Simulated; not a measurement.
# NaF11Zr2Pd, PBE: a self-consistent calculation at fixed positions

Program: an electronic-structure code (development build), plane waves with its own PAW datasets. The cell is strained, with displaced atoms. It was generated, and needn't be a real material.

## Input

Lengths are in Å, energies in eV and positions fractional. Keys for the starting density, mixing and convergence are left out.

```yaml
crystal:
  lattice:
    - [5.664207, -1.950644, 4.887707]
    - [-0.786332, 5.619623, -0.003275]
    - [-2.143891, -1.952161, 4.883084]
  atoms:
    - { symbol: Na, position: [0.004914, 0.96515, 0.016315] }
    - { symbol: F, position: [0.341153, 0.771528, 0.253732] }
    - { symbol: F, position: [0.623358, 0.254094, 0.767511] }
    - { symbol: F, position: [0.477655, 0.447499, 0.495366] }
    - { symbol: F, position: [0.659794, 0.177085, 0.256629] }
    - { symbol: F, position: [0.297294, 0.828436, 0.767628] }
    - { symbol: Zr, position: [0.212025, 0.527368, 0.519643] }
    - { symbol: Zr, position: [0.763827, 0.506456, 0.554276] }
    - { symbol: Pd, position: [0.498502, 0.0385, 0.028112] }
    - { symbol: F, position: [0.006716, 0.285238, 0.285242] }
    - { symbol: F, position: [0.985869, 0.654395, 0.637546] }
    - { symbol: F, position: [0.319196, 0.244014, 0.197304] }
    - { symbol: F, position: [0.712739, 0.775362, 0.812085] }
    - { symbol: F, position: [0.124128, 0.213991, 0.66654] }
    - { symbol: F, position: [0.889592, 0.758327, 0.279518] }
kpoints:
  mp_grid: { grid: [3, 4, 4], shift: [0.5, 0.0, 0.5] }
magnetization:
  spin_polarized: false
scf:
  occupations: { method: fermi_dirac }
  lower_state_search: "off"
hamiltonian:
  pseudopotentials: { kind: paw }
  xc: pbe
basis:
  ecutwfc: 420
```

## Result

- Free energy: -25729.3970 eV per cell, -1715.2931 eV per atom (its zero depends on the PAW datasets)
- Energy extrapolated to zero smearing: -25729.2741 eV per cell
- Valence electrons: 128
- k-points at the start of the run: 24
- Spin: not polarised

Electrons near each atom are the smooth valence density's integral over a sphere (radii in Å: Na 1.40, F 0.96, Zr 1.40, Pd 1.40). The spheres may overlap, only waves up to 11 Å⁻¹ are summed, and the values aren't ionic charges.

| Atom | Electrons |
|---|---|
| Na 1 | 8.70 |
| F 2 | 6.73 |
| F 3 | 6.81 |
| F 4 | 6.73 |
| F 5 | 6.75 |
| F 6 | 6.75 |
| Zr 7 | 10.43 |
| Zr 8 | 10.98 |
| Pd 9 | 17.53 |
| F 10 | 6.72 |
| F 11 | 6.96 |
| F 12 | 6.76 |
| F 13 | 6.80 |
| F 14 | 6.72 |
| F 15 | 6.72 |

Long-wave Fourier components of the smooth valence density, as its integral over the cell times exp(-iG·r), in electrons:

| h k l | d, Å | Re | Im |
|---|---|---|---|
| 1 0 0 | 6.945 | -6.56 | -2.54 |
| 0 0 1 | 5.218 | -5.44 | -2.34 |
| 0 1 0 | 5.218 | 3.45 | -3.38 |
| 1 0 1 | 4.883 | -18.0 | 3.84 |
| 1 -1 0 | 4.875 | -9.81 | -12.4 |
| 1 -1 1 | 4.495 | -0.62 | -1.41 |
| 0 1 -1 | 4.093 | 52.5 | 5.95 |
| 1 1 0 | 3.705 | -9.21 | 8.63 |
| 1 0 -1 | 3.701 | -8.39 | 0.54 |
| 2 -1 1 | 3.518 | 3.39 | -0.50 |
| 2 0 0 | 3.473 | 6.89 | -0.71 |
| 0 1 1 | 3.386 | 30.3 | -6.87 |
| 2 0 1 | 3.360 | 35.2 | -7.67 |
| 2 -1 0 | 3.354 | 39.7 | 8.81 |

This state isn't known to be the ground state.
